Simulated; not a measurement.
# Mg4P6Ca4Cu2, a composed functional: a self-consistent calculation at fixed positions

Program: an electronic-structure code (development build), plane waves with its own PAW datasets. The cell is a known structure type with other elements put in, at an estimated volume. It was generated, and needn't be a real material.

## Input

Lengths are in Å, energies in eV and positions fractional. Keys for the starting density, mixing and convergence are left out.

```yaml
crystal:
  lattice:
    - [2.021825, 3.501903, 0.0]
    - [-2.021825, 3.501903, 0.0]
    - [0.0, 0.0, 21.442936]
  atoms:
    - { symbol: Mg, position: [0.3333, 0.3334, 0.5421] }
    - { symbol: Mg, position: [0.6666, 0.6667, 0.0421] }
    - { symbol: Mg, position: [0.3333, 0.3334, 0.9579] }
    - { symbol: Mg, position: [0.6667, 0.6667, 0.4579] }
    - { symbol: P, position: [0.3333, 0.3334, 0.75] }
    - { symbol: P, position: [0.6666, 0.6667, 0.25] }
    - { symbol: Ca, position: [0.0, 0.0, 0.6582] }
    - { symbol: Ca, position: [0.0, 0.0, 0.1582] }
    - { symbol: Ca, position: [0.0, 0.0, 0.8418] }
    - { symbol: Ca, position: [0.0, 0.0, 0.3418] }
    - { symbol: P, position: [0.3333, 0.3334, 0.076] }
    - { symbol: P, position: [0.6666, 0.6667, 0.576] }
    - { symbol: P, position: [0.3333, 0.3334, 0.424] }
    - { symbol: P, position: [0.6667, 0.6667, 0.924] }
    - { symbol: Cu, position: [0.3333, 0.3334, 0.25] }
    - { symbol: Cu, position: [0.6666, 0.6667, 0.75] }
kpoints:
  mp_grid: { grid: [5, 5, 1], shift: [0.0, 0.0, 0.5] }
magnetization:
  spin_polarized: false
scf:
  occupations: { method: fermi_dirac }
  lower_state_search: "off"
hamiltonian:
  pseudopotentials: { kind: paw }
  xc:
    exchange: { pbe: { weight: 1.0, kappa: 0.939, mu: 0.1428 } }
    correlation: pbesol
basis:
  ecutwfc: 420
```

## Result

- Free energy: -32537.3308 eV per cell, -2033.5832 eV per atom (its zero depends on the PAW datasets)
- Energy extrapolated to zero smearing: -32537.3093 eV per cell
- Valence electrons: 148
- k-points at the start of the run: 13
- Spin: not polarised

Electrons near each atom are the smooth valence density's integral over a sphere (radii in Å: Mg 1.40, P 1.39, Ca 1.40, Cu 1.40). The spheres may overlap, only waves up to 11 Å⁻¹ are summed, and the values aren't ionic charges.

| Atom | Electrons |
|---|---|
| Mg 1 | 9.32 |
| Mg 2 | 9.31 |
| Mg 3 | 9.31 |
| Mg 4 | 9.32 |
| P 5 | 4.66 |
| P 6 | 4.66 |
| Ca 7 | 8.50 |
| Ca 8 | 8.50 |
| Ca 9 | 8.50 |
| Ca 10 | 8.50 |
| P 11 | 4.74 |
| P 12 | 4.74 |
| P 13 | 4.74 |
| P 14 | 4.74 |
| Cu 15 | 18.77 |
| Cu 16 | 18.77 |

Long-wave Fourier components of the smooth valence density, as its integral over the cell times exp(-iG·r), in electrons:

| h k l | d, Å | Re | Im |
|---|---|---|---|
| 0 0 2 | 10.722 | -17.7 | 0.00 |
| 0 0 4 | 5.361 | 32.7 | 0.00 |
| 0 0 6 | 3.574 | -22.4 | 0.00 |
| 0 1 0 | 3.502 | -12.8 | 0.01 |
| 1 0 0 | 3.502 | -12.8 | -0.01 |
| 1 1 0 | 3.502 | -12.8 | 0.00 |
| 0 1 1 | 3.456 | -19.7 | 0.01 |
| 0 1 -1 | 3.456 | 19.7 | -0.01 |
| 1 0 1 | 3.456 | -19.7 | -0.01 |
| 1 0 -1 | 3.456 | 19.7 | 0.01 |
| 1 1 1 | 3.456 | 19.7 | 0.00 |
| 1 1 -1 | 3.456 | -19.7 | 0.00 |
| 0 1 2 | 3.329 | -7.94 | 0.00 |
| 0 1 -2 | 3.329 | -7.94 | 0.00 |

This state isn't known to be the ground state.
